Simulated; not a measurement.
# Lu6MoGa2, a composed functional: a self-consistent calculation at fixed positions

Program: an electronic-structure code (development build), plane waves with its own PAW datasets. The cell is a known structure type with other elements put in, then strained and with its atoms displaced. It was generated, and needn't be a real material.

## Input

Lengths are in Å, energies in eV and positions fractional. Keys for the starting density, mixing and convergence are left out.

```yaml
crystal:
  lattice:
    - [3.986647, 6.966453, 0.057965]
    - [-3.917229, 6.926374, -0.043805]
    - [0.054675, 0.004392, 4.255929]
  atoms:
    - { symbol: Lu, position: [0.249109, 0.754325, 0.967934] }
    - { symbol: Lu, position: [0.771249, 0.009077, 0.027942] }
    - { symbol: Lu, position: [0.983428, 0.252224, 0.988129] }
    - { symbol: Mo, position: [0.998699, 0.998251, 0.478705] }
    - { symbol: Lu, position: [0.627805, 0.406959, 0.517748] }
    - { symbol: Lu, position: [0.390829, 0.985397, 0.539903] }
    - { symbol: Lu, position: [0.986408, 0.634343, 0.511612] }
    - { symbol: Ga, position: [0.330056, 0.338844, 0.022831] }
    - { symbol: Ga, position: [0.640791, 0.700498, 0.984682] }
kpoints:
  mp_grid: { grid: [3, 3, 4], shift: [0.5, 0.0, 0.0] }
magnetization:
  spin_polarized: false
scf:
  occupations: { method: fermi_dirac, width: 0.0161 }
  lower_state_search: "off"
hamiltonian:
  pseudopotentials: { kind: paw }
  xc: { exchange: { b88: 0.55, rpbe: 0.45 }, correlation: lyp }
basis:
  ecutwfc: 420
```

## Result

- Free energy: -101023.5481 eV per cell, -11224.8387 eV per atom (its zero depends on the PAW datasets)
- Energy extrapolated to zero smearing: -101023.5436 eV per cell
- Valence electrons: 190
- k-points at the start of the run: 19
- Spin: not polarised

Electrons near each atom are the smooth valence density's integral over a sphere (radii in Å: Lu 1.40, Mo 1.40, Ga 1.40). The spheres may overlap, only waves up to 11 Å⁻¹ are summed, and the values aren't ionic charges.

| Atom | Electrons |
|---|---|
| Lu 1 | 23.00 |
| Lu 2 | 23.07 |
| Lu 3 | 22.99 |
| Mo 4 | 12.88 |
| Lu 5 | 22.79 |
| Lu 6 | 22.80 |
| Lu 7 | 22.81 |
| Ga 8 | 11.93 |
| Ga 9 | 12.11 |

Long-wave Fourier components of the smooth valence density, as its integral over the cell times exp(-iG·r), in electrons:

| h k l | d, Å | Re | Im |
|---|---|---|---|
| 1 1 0 | 6.946 | 18.9 | -5.46 |
| 1 0 0 | 6.898 | 14.2 | 4.99 |
| 0 1 0 | 6.839 | 14.1 | 6.66 |
| 0 0 1 | 4.255 | 11.3 | 8.90 |
| 2 1 0 | 4.013 | -7.92 | 17.6 |
| 1 2 0 | 3.978 | -15.0 | -7.42 |
| 1 -1 0 | 3.951 | -14.9 | -3.16 |
| 1 0 1 | 3.660 | 15.7 | -6.62 |
| 0 1 -1 | 3.648 | 16.4 | -3.81 |
| 1 1 1 | 3.631 | 22.4 | 3.10 |
| 1 1 -1 | 3.625 | 3.03 | 3.22 |
| 1 0 -1 | 3.584 | 3.21 | 1.23 |
| 0 1 1 | 3.579 | 6.28 | -7.73 |
| 2 2 0 | 3.473 | 0.79 | -4.09 |

This state isn't known to be the ground state.
